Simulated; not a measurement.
# NZnLi, PBE: a self-consistent calculation at fixed positions

Program: an electronic-structure code (development build), plane waves with its own PAW datasets. The cell is disordered. It was generated, and needn't be a real material.

## Input

Lengths are in Å, energies in eV and positions fractional. Keys for the starting density, mixing and convergence are left out.

```yaml
crystal:
  lattice:
    - [3.718885, 0.716225, 0.584093]
    - [0.192341, 3.368918, 0.403492]
    - [0.112839, 0.251571, 2.644129]
  atoms:
    - { symbol: "N", position: [0.794242, 0.731783, 0.130984] }
    - { symbol: Zn, position: [0.807541, 0.282755, 0.740374] }
    - { symbol: Li, position: [0.25554, 0.703687, 0.443977] }
kpoints:
  mp_grid: { grid: [5, 6, 7], shift: [0.0, 0.5, 0.0] }
magnetization:
  spin_polarized: false
scf:
  occupations: { method: fermi_dirac }
  lower_state_search: "off"
hamiltonian:
  pseudopotentials: { kind: paw }
  xc: pbe
basis:
  ecutwfc: 420
```

## Result

- Free energy: -3907.0842 eV per cell, -1302.3614 eV per atom (its zero depends on the PAW datasets)
- Energy extrapolated to zero smearing: -3907.0721 eV per cell
- Valence electrons: 20
- k-points at the start of the run: 105
- Spin: not polarised

Electrons near each atom are the smooth valence density's integral over a sphere (radii in Å: N 1.02, Zn 1.40, Li 1.40). The spheres may overlap, only waves up to 11 Å⁻¹ are summed, and the values aren't ionic charges.

| Atom | Electrons |
|---|---|
| N 1 | 4.82 |
| Zn 2 | 11.91 |
| Li 3 | 3.32 |

Long-wave Fourier components of the smooth valence density, as the integral over the cell of the density times exp(-iG·r), in electrons:

| h k l | d, Å | Re | Im |
|---|---|---|---|
| 1 0 0 | 3.652 | 4.29 | 10.4 |
| 0 1 0 | 3.236 | -2.76 | -2.97 |
| 1 1 0 | 2.745 | 5.28 | -3.32 |
| 0 0 1 | 2.561 | -0.05 | 4.83 |
| 1 0 1 | 2.281 | -5.00 | 4.77 |
| 0 1 1 | 2.197 | 9.31 | -0.45 |
| 1 -1 0 | 2.191 | -6.12 | 0.67 |
| 1 1 1 | 2.187 | 0.72 | 7.05 |
| 1 0 -1 | 1.952 | 5.28 | 0.39 |
| 0 1 -1 | 1.861 | -7.30 | 1.16 |
| 2 0 0 | 1.826 | -7.17 | 4.84 |
| 2 1 0 | 1.768 | 4.29 | 0.77 |
| 1 -1 -1 | 1.678 | 3.46 | 5.07 |
| 1 1 -1 | 1.664 | -5.57 | -5.08 |

This state isn't known to be the ground state.
